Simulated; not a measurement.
# SrI2, r2SCAN: a self-consistent calculation at fixed positions

Program: an electronic-structure code (development build), plane waves with its own PAW datasets. The cell is a known structure type with other elements put in, then strained and with its atoms displaced. It was generated, and needn't be a real material.

## Input

Lengths are in Å, energies in eV and positions fractional. Keys for the starting density, mixing and convergence are left out.

```yaml
crystal:
  lattice:
    - [3.120216, 5.474037, 0.091998]
    - [-3.028313, 5.420977, -0.069999]
    - [0.10298, 0.008074, 3.756826]
  atoms:
    - { symbol: Sr, position: [0.006224, 0.011749, 0.991091] }
    - { symbol: I, position: [0.323808, 0.352276, 0.469043] }
    - { symbol: I, position: [0.65689, 0.661815, 0.554711] }
kpoints:
  mp_grid: { grid: [4, 4, 5], shift: [0.5, 0.0, 0.5] }
magnetization:
  spin_polarized: false
scf:
  occupations: { method: fermi_dirac }
  lower_state_search: "off"
hamiltonian:
  pseudopotentials: { kind: paw }
  xc: r2scan
basis:
  ecutwfc: 500
```

## Result

- Free energy: -18614.2898 eV per cell, -6204.7633 eV per atom (its zero depends on the PAW datasets)
- Energy extrapolated to zero smearing: -18614.2822 eV per cell
- Valence electrons: 44
- k-points at the start of the run: 40
- Spin: not polarised

Electrons near each atom are the smooth valence density's integral over a sphere (radii in Å: Sr 1.40, I 1.40). The spheres may overlap, only waves up to 11 Å⁻¹ are summed, and the values aren't ionic charges.

| Atom | Electrons |
|---|---|
| Sr 1 | 7.85 |
| I 2 | 15.10 |
| I 3 | 15.10 |

Long-wave Fourier components of the smooth valence density, as its integral over the cell times exp(-iG·r), in electrons:

| h k l | d, Å | Re | Im |
|---|---|---|---|
| 1 1 0 | 5.447 | -5.35 | -1.03 |
| 1 0 0 | 5.389 | -7.21 | -1.17 |
| 0 1 0 | 5.311 | -9.01 | 0.18 |
| 0 0 1 | 3.753 | -17.4 | 2.06 |
| 1 0 1 | 3.153 | 10.2 | 0.01 |
| 2 1 0 | 3.149 | 25.7 | 0.88 |
| 0 1 -1 | 3.132 | 20.8 | -0.14 |
| 1 2 0 | 3.103 | 25.2 | -1.46 |
| 1 1 1 | 3.095 | 18.4 | -1.05 |
| 1 1 -1 | 3.085 | 8.32 | -0.47 |
| 1 -1 0 | 3.071 | 25.1 | 2.31 |
| 1 0 -1 | 3.011 | 18.9 | 1.51 |
| 0 1 1 | 3.002 | 11.1 | -0.85 |
| 2 2 0 | 2.723 | -7.64 | -1.31 |

This state isn't known to be the ground state.
